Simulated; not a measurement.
# Ni2Sb4, HSE06: a self-consistent calculation at fixed positions

Program: an electronic-structure code (development build), plane waves with its own PAW datasets. The cell is a known structure type with other elements put in, at an estimated volume. It was generated, and needn't be a real material.

## Input

Lengths are in Å, energies in eV and positions fractional. Keys for the starting density, mixing and convergence are left out.

```yaml
crystal:
  lattice:
    - [5.876099, 0.0, 0.0]
    - [0.0, 6.586131, 0.0]
    - [0.0, 0.0, 3.221035]
  atoms:
    - { symbol: Ni, position: [0.0, 0.0, 0.0] }
    - { symbol: Ni, position: [0.5, 0.5, 0.5] }
    - { symbol: Sb, position: [0.1885, 0.3561, 0.0] }
    - { symbol: Sb, position: [0.8115, 0.6439, 0.0] }
    - { symbol: Sb, position: [0.6885, 0.1439, 0.5] }
    - { symbol: Sb, position: [0.3115, 0.8561, 0.5] }
kpoints:
  mp_grid: { grid: [2, 2, 4], shift: [0, 0, 0] }
magnetization:
  spin_polarized: false
scf:
  occupations: { method: fermi_dirac }
hamiltonian:
  pseudopotentials: { kind: paw }
  xc: hse06
basis:
  ecutwfc: 420
```

## Result

The hybrid ran on the mesh above. Its free energy and density were then corrected to a 3×3×6 mesh, by adding the change that a PBE run showed between the two meshes.

- Free energy: -37631.3322 eV per cell, -6271.8887 eV per atom (its zero depends on the PAW datasets)
- Valence electrons: 96
- k-points at the start of the run: 12
- Spin: not polarised

Electrons near each atom are the smooth valence density's integral over a sphere (radii in Å: Ni 1.38, Sb 1.40). The spheres may overlap, only waves up to 11 Å⁻¹ are summed, and the values aren't ionic charges.

| Atom | Electrons |
|---|---|
| Ni 1 | 17.83 |
| Ni 2 | 17.83 |
| Sb 3 | 13.12 |
| Sb 4 | 13.12 |
| Sb 5 | 13.12 |
| Sb 6 | 13.12 |

Long-wave Fourier components of the smooth valence density, as its integral over the cell times exp(-iG·r), in electrons:

| h k l | d, Å | Re | Im |
|---|---|---|---|
| 1 1 0 | 4.385 | 20.8 | 0.00 |
| 1 -1 0 | 4.385 | 20.8 | 0.00 |
| 0 2 0 | 3.293 | 19.6 | 0.00 |
| 2 0 0 | 2.938 | 2.21 | 0.00 |
| 0 1 1 | 2.893 | 5.62 | 0.00 |
| 0 1 -1 | 2.893 | 5.62 | 0.00 |
| 1 2 0 | 2.873 | 30.6 | 0.00 |
| 1 -2 0 | 2.873 | -30.6 | 0.00 |
| 1 0 1 | 2.825 | 39.3 | 0.00 |
| 1 0 -1 | 2.825 | 39.3 | 0.00 |
| 2 1 0 | 2.683 | -17.6 | 0.00 |
| 2 -1 0 | 2.683 | 17.6 | 0.00 |
| 1 1 1 | 2.596 | -22.6 | 0.00 |
| 1 1 -1 | 2.596 | -22.6 | 0.00 |

This state isn't known to be the ground state.
